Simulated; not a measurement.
# K4P4Na2In2, r2SCAN: a self-consistent calculation at fixed positions

Program: an electronic-structure code (development build), plane waves with its own PAW datasets. The cell is strained, with displaced atoms. It was generated, and needn't be a real material.

## Input

Lengths are in Å, energies in eV and positions fractional. Keys for the starting density, mixing and convergence are left out.

```yaml
crystal:
  lattice:
    - [-0.139532, -0.048501, 6.804347]
    - [6.810583, 0.002285, -0.139987]
    - [3.477618, 7.591909, -3.526674]
  atoms:
    - { symbol: K, position: [0.842902, 0.419398, 0.636806] }
    - { symbol: K, position: [0.163716, 0.5944, 0.343287] }
    - { symbol: K, position: [0.66753, 0.072111, 0.352738] }
    - { symbol: K, position: [0.332069, 0.983528, 0.660798] }
    - { symbol: P, position: [0.586107, 0.58404, 0.18505] }
    - { symbol: P, position: [0.382427, 0.417843, 0.785049] }
    - { symbol: P, position: [0.881459, 0.820049, 0.814088] }
    - { symbol: P, position: [0.088006, 0.167191, 0.189422] }
    - { symbol: Na, position: [0.235244, 0.967623, 0.98839] }
    - { symbol: Na, position: [0.708651, 0.015638, 0.984515] }
    - { symbol: In, position: [0.771645, 0.507309, 0.005207] }
    - { symbol: In, position: [0.256357, 0.49431, 0.020076] }
kpoints:
  mp_grid: { grid: [3, 3, 3], shift: [0.5, 0.0, 0.0] }
magnetization:
  spin_polarized: false
scf:
  occupations: { method: fermi_dirac }
  lower_state_search: "off"
hamiltonian:
  pseudopotentials: { kind: paw }
  xc: r2scan
basis:
  ecutwfc: 500
```

## Result

- Free energy: -23413.3330 eV per cell, -1951.1111 eV per atom (its zero depends on the PAW datasets)
- Energy extrapolated to zero smearing: -23413.3329 eV per cell
- Valence electrons: 100
- k-points at the start of the run: 14
- Spin: not polarised

Electrons near each atom are the smooth valence density's integral over a sphere (radii in Å: K 1.40, P 1.39, Na 1.40, In 1.40). The spheres may overlap, only waves up to 11 Å⁻¹ are summed, and the values aren't ionic charges.

| Atom | Electrons |
|---|---|
| K 1 | 7.82 |
| K 2 | 7.83 |
| K 3 | 7.83 |
| K 4 | 7.82 |
| P 5 | 4.54 |
| P 6 | 4.29 |
| P 7 | 4.43 |
| P 8 | 4.34 |
| Na 9 | 8.32 |
| Na 10 | 8.30 |
| In 11 | 11.49 |
| In 12 | 11.52 |

Long-wave Fourier components of the smooth valence density, as its integral over the cell times exp(-iG·r), in electrons:

| h k l | d, Å | Re | Im |
|---|---|---|---|
| 0 0 1 | 7.566 | 27.7 | -0.33 |
| 1 0 -1 | 6.236 | 0.03 | -0.06 |
| 0 1 1 | 6.208 | -7.23 | 6.77 |
| 0 1 0 | 6.207 | -8.17 | -0.83 |
| 1 0 0 | 6.169 | 0.28 | -0.58 |
| 1 -1 -1 | 4.912 | -1.48 | -0.75 |
| 1 1 0 | 4.715 | -2.46 | 1.10 |
| 1 -1 -2 | 4.140 | 3.98 | 1.99 |
| 1 -1 0 | 4.100 | -11.9 | -1.30 |
| 1 0 -2 | 4.079 | 3.19 | 2.70 |
| 0 1 2 | 4.053 | -8.06 | 7.35 |
| 0 1 -1 | 4.052 | -4.86 | -0.73 |
| 1 0 1 | 4.024 | -0.86 | -1.09 |
| 1 1 -1 | 4.019 | -8.13 | 3.34 |

This state isn't known to be the ground state.
